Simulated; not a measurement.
# Ni2Y2Fe4, r2SCAN: a self-consistent calculation at fixed positions

Program: an electronic-structure code (development build), plane waves with its own PAW datasets. The cell is a known structure type with other elements put in, then strained and with its atoms displaced. It was generated, and needn't be a real material.

## Input

Lengths are in Å, energies in eV and positions fractional. Keys for the starting density, mixing and convergence are left out.

```yaml
crystal:
  lattice:
    - [3.929787, -0.019025, 0.010779]
    - [1.987863, -4.726423, 0.034905]
    - [-0.018235, 0.041355, -6.606687]
  atoms:
    - { symbol: Ni, position: [0.77397, 0.436705, 0.774272] }
    - { symbol: Ni, position: [0.250018, 0.564642, 0.244309] }
    - { symbol: "Y", position: [0.036102, 0.910525, 0.750101] }
    - { symbol: "Y", position: [0.90135, 0.163071, 0.252648] }
    - { symbol: Fe, position: [0.373437, 0.281378, 0.943735] }
    - { symbol: Fe, position: [0.67494, 0.73337, 0.458914] }
    - { symbol: Fe, position: [0.60973, 0.699212, 0.039644] }
    - { symbol: Fe, position: [0.350297, 0.313614, 0.555797] }
kpoints:
  mp_grid: { grid: [5, 4, 3], shift: [0.0, 0.0, 0.5] }
magnetization:
  spin_polarized: false
scf:
  occupations: { method: cold, width: 0.0173 }
  lower_state_search: "off"
hamiltonian:
  pseudopotentials: { kind: paw }
  xc: r2scan
basis:
  ecutwfc: 500
```

## Result

- Free energy: -37347.6101 eV per cell, -4668.4513 eV per atom (its zero depends on the PAW datasets)
- Energy extrapolated to zero smearing: -37347.6098 eV per cell
- Valence electrons: 122
- k-points at the start of the run: 31
- Spin: not polarised

Electrons near each atom are the smooth valence density's integral over a sphere (radii in Å: Ni 1.38, Y 1.40, Fe 1.40). The spheres may overlap, only waves up to 11 Å⁻¹ are summed, and the values aren't ionic charges.

| Atom | Electrons |
|---|---|
| Ni 1 | 18.17 |
| Ni 2 | 17.99 |
| Y 3 | 9.07 |
| Y 4 | 9.02 |
| Fe 5 | 15.82 |
| Fe 6 | 15.59 |
| Fe 7 | 15.86 |
| Fe 8 | 15.72 |

Long-wave Fourier components of the smooth valence density, as its integral over the cell times exp(-iG·r), in electrons:

| h k l | d, Å | Re | Im |
|---|---|---|---|
| 0 0 1 | 6.606 | 3.04 | 2.60 |
| 0 1 0 | 4.716 | -32.5 | -1.84 |
| 0 1 -1 | 3.861 | -20.1 | -2.93 |
| 0 1 1 | 3.816 | 14.2 | -0.75 |
| 1 1 0 | 3.640 | -7.40 | 1.49 |
| 1 0 0 | 3.615 | -18.2 | 2.19 |
| 0 0 2 | 3.303 | 0.04 | 3.70 |
| 1 1 -1 | 3.201 | -5.38 | -3.62 |
| 1 1 1 | 3.175 | 16.6 | -9.20 |
| 1 0 -1 | 3.172 | 7.74 | -1.67 |
| 1 0 1 | 3.171 | -17.1 | 1.05 |
| 0 1 -2 | 2.722 | 6.04 | 4.13 |
| 0 1 2 | 2.690 | 10.2 | 3.60 |
| 1 2 0 | 2.467 | 22.4 | -2.46 |

This state isn't known to be the ground state.
